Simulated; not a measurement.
# RhLa2In8, r2SCAN: a self-consistent calculation at fixed positions

Program: an electronic-structure code (development build), plane waves with its own PAW datasets. The cell matches entry 4000241 of the Crystallography Open Database, at 1.030 times its volume per atom.

## Input

Lengths are in Å, energies in eV and positions fractional. Keys for the starting density, mixing and convergence are left out.

```yaml
crystal:
  lattice:
    - [4.74403461, 0.0, 0.0]
    - [0.0, 4.74403461, 0.0]
    - [0.0, 0.0, 12.46495599]
  atoms:
    - { symbol: Rh, position: [0.0, 0.0, 0.0] }
    - { symbol: La, position: [0.0, 0.0, 0.30627] }
    - { symbol: La, position: [0.0, 0.0, 0.69373] }
    - { symbol: In, position: [0.5, 0.0, 0.5] }
    - { symbol: In, position: [0.0, 0.5, 0.5] }
    - { symbol: In, position: [0.5, 0.0, 0.11788] }
    - { symbol: In, position: [0.0, 0.5, 0.11788] }
    - { symbol: In, position: [0.5, 0.0, 0.88212] }
    - { symbol: In, position: [0.0, 0.5, 0.88212] }
    - { symbol: In, position: [0.5, 0.5, 0.30368] }
    - { symbol: In, position: [0.5, 0.5, 0.69632] }
kpoints:
  mp_grid: { grid: [4, 4, 2], shift: [0.5, 0.5, 0.5] }
magnetization:
  spin_polarized: true
scf:
  occupations: { method: fermi_dirac }
hamiltonian:
  pseudopotentials: { kind: paw }
  xc: r2scan
basis:
  ecutwfc: 500
```

## Result

- Free energy: -63845.7088 eV per cell, -5804.1553 eV per atom (its zero depends on the PAW datasets)
- Energy extrapolated to zero smearing: -63845.6469 eV per cell
- Valence electrons: 143
- k-points at the start of the run: 3
- Spin: collinear, with every site's spin moment under 0.01 μB

Electrons near each atom are the smooth valence density's integral over a sphere (radii in Å: Rh 1.40, La 1.40, In 1.40). The spheres may overlap, only waves up to 11 Å⁻¹ are summed, and the values aren't ionic charges.

| Atom | Electrons |
|---|---|
| Rh 1 | 16.28 |
| La 2 | 8.24 |
| La 3 | 8.24 |
| In 4 | 11.42 |
| In 5 | 11.42 |
| In 6 | 11.48 |
| In 7 | 11.48 |
| In 8 | 11.48 |
| In 9 | 11.48 |
| In 10 | 11.45 |
| In 11 | 11.45 |

Long-wave Fourier components of the smooth valence density, as its integral over the cell times exp(-iG·r), in electrons:

| h k l | d, Å | Re | Im |
|---|---|---|---|
| 0 0 1 | 12.465 | 13.0 | 0.00 |
| 0 0 2 | 6.232 | 11.3 | 0.00 |
| 0 1 0 | 4.744 | 7.82 | 0.00 |
| 1 0 0 | 4.744 | 7.82 | 0.00 |
| 0 1 1 | 4.434 | 15.7 | 0.00 |
| 0 1 -1 | 4.434 | 15.7 | 0.00 |
| 1 0 1 | 4.434 | 15.7 | 0.00 |
| 1 0 -1 | 4.434 | 15.7 | 0.00 |
| 0 0 3 | 4.155 | -1.85 | 0.00 |
| 0 1 2 | 3.775 | 18.4 | 0.00 |
| 0 1 -2 | 3.775 | 18.4 | 0.00 |
| 1 0 2 | 3.775 | 18.4 | 0.00 |
| 1 0 -2 | 3.775 | 18.4 | 0.00 |
| 1 1 0 | 3.354 | -12.2 | 0.00 |

This state isn't known to be the ground state.
